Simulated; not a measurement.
# Li2Fe2Sm6, PBE: a self-consistent calculation at fixed positions

Program: an electronic-structure code (development build), plane waves with its own PAW datasets. The cell is a known structure type with other elements put in, at an estimated volume. It was generated, and needn't be a real material.

## Input

Lengths are in Å, energies in eV and positions fractional. Keys for the starting density, mixing and convergence are left out.

```yaml
crystal:
  lattice:
    - [3.40812986, 5.9030535, 0.0]
    - [-3.40812986, 5.9030535, 0.0]
    - [0.0, -3.935365, 6.00038897]
  atoms:
    - { symbol: Li, position: [0.2875, 0.2875, 0.8625] }
    - { symbol: Li, position: [0.7875, 0.7875, 0.3625] }
    - { symbol: Fe, position: [0.0128, 0.0128, 0.0384], spin: 4.0 }
    - { symbol: Fe, position: [0.5128, 0.5128, 0.5384], spin: 4.0 }
    - { symbol: Sm, position: [0.1409, 0.3626, 0.2499], spin: 5.0 }
    - { symbol: Sm, position: [0.7464, 0.1409, 0.2499], spin: 5.0 }
    - { symbol: Sm, position: [0.3626, 0.7464, 0.2499], spin: 5.0 }
    - { symbol: Sm, position: [0.2464, 0.8626, 0.7499], spin: 5.0 }
    - { symbol: Sm, position: [0.8626, 0.6409, 0.7499], spin: 5.0 }
    - { symbol: Sm, position: [0.6409, 0.2464, 0.7499], spin: 5.0 }
kpoints:
  mp_grid: { grid: [3, 3, 3], shift: [0.0, 0.0, 0.0] }
magnetization:
  spin_polarized: true
scf:
  occupations: { method: fermi_dirac }
hamiltonian:
  pseudopotentials: { kind: paw }
  xc: pbe
basis:
  ecutwfc: 420
```

## Result

- Free energy: -58833.8905 eV per cell, -5883.3891 eV per atom (its zero depends on the PAW datasets)
- Energy extrapolated to zero smearing: -58833.2222 eV per cell
- Valence electrons: 134
- k-points at the start of the run: 6
- Spin: collinear
- Total spin moment of the cell: about 34.7 μB

Electrons near each atom are the smooth valence density's integral over a sphere (radii in Å: Li 1.40, Fe 1.40, Sm 1.40). The spheres may overlap, only waves up to 11 Å⁻¹ are summed, and the values aren't ionic charges. The spin moments are the program's own, from other spheres that don't overlap.

| Atom | Electrons | Spin moment, μB |
|---|---|---|
| Li 1 | 2.83 | 0.15 |
| Li 2 | 2.83 | 0.15 |
| Fe 3 | 16.15 | -1.29 |
| Fe 4 | 16.15 | -1.29 |
| Sm 5 | 13.96 | 5.46 |
| Sm 6 | 13.96 | 5.46 |
| Sm 7 | 13.96 | 5.46 |
| Sm 8 | 13.96 | 5.46 |
| Sm 9 | 13.96 | 5.46 |
| Sm 10 | 13.96 | 5.46 |

Long-wave Fourier components of the smooth valence density, as its integral over the cell times exp(-iG·r), in electrons:

| h k l | d, Å | Re | Im |
|---|---|---|---|
| 0 1 -1 | 4.936 | 36.8 | 1.36 |
| 1 0 -1 | 4.936 | 36.8 | 1.36 |
| 1 1 0 | 4.936 | 36.8 | -1.36 |
| 0 1 1 | 3.579 | 15.5 | -10.5 |
| 1 0 1 | 3.579 | 15.5 | -10.5 |
| 1 1 -2 | 3.579 | 15.5 | 10.5 |
| 1 2 -1 | 3.408 | 2.21 | 0.00 |
| 1 -1 0 | 3.408 | 2.21 | 0.00 |
| 2 1 -1 | 3.408 | 2.21 | 0.00 |
| 0 0 2 | 3.000 | -32.5 | -7.22 |
| 1 2 0 | 2.963 | 39.1 | 0.00 |
| 1 -1 1 | 2.963 | 39.1 | 0.00 |
| 1 -1 -1 | 2.963 | -39.1 | 0.00 |
| 2 1 0 | 2.963 | -39.1 | 0.00 |

This state isn't known to be the ground state. An open f shell has many self-consistent states, and a run often ends in a higher one.
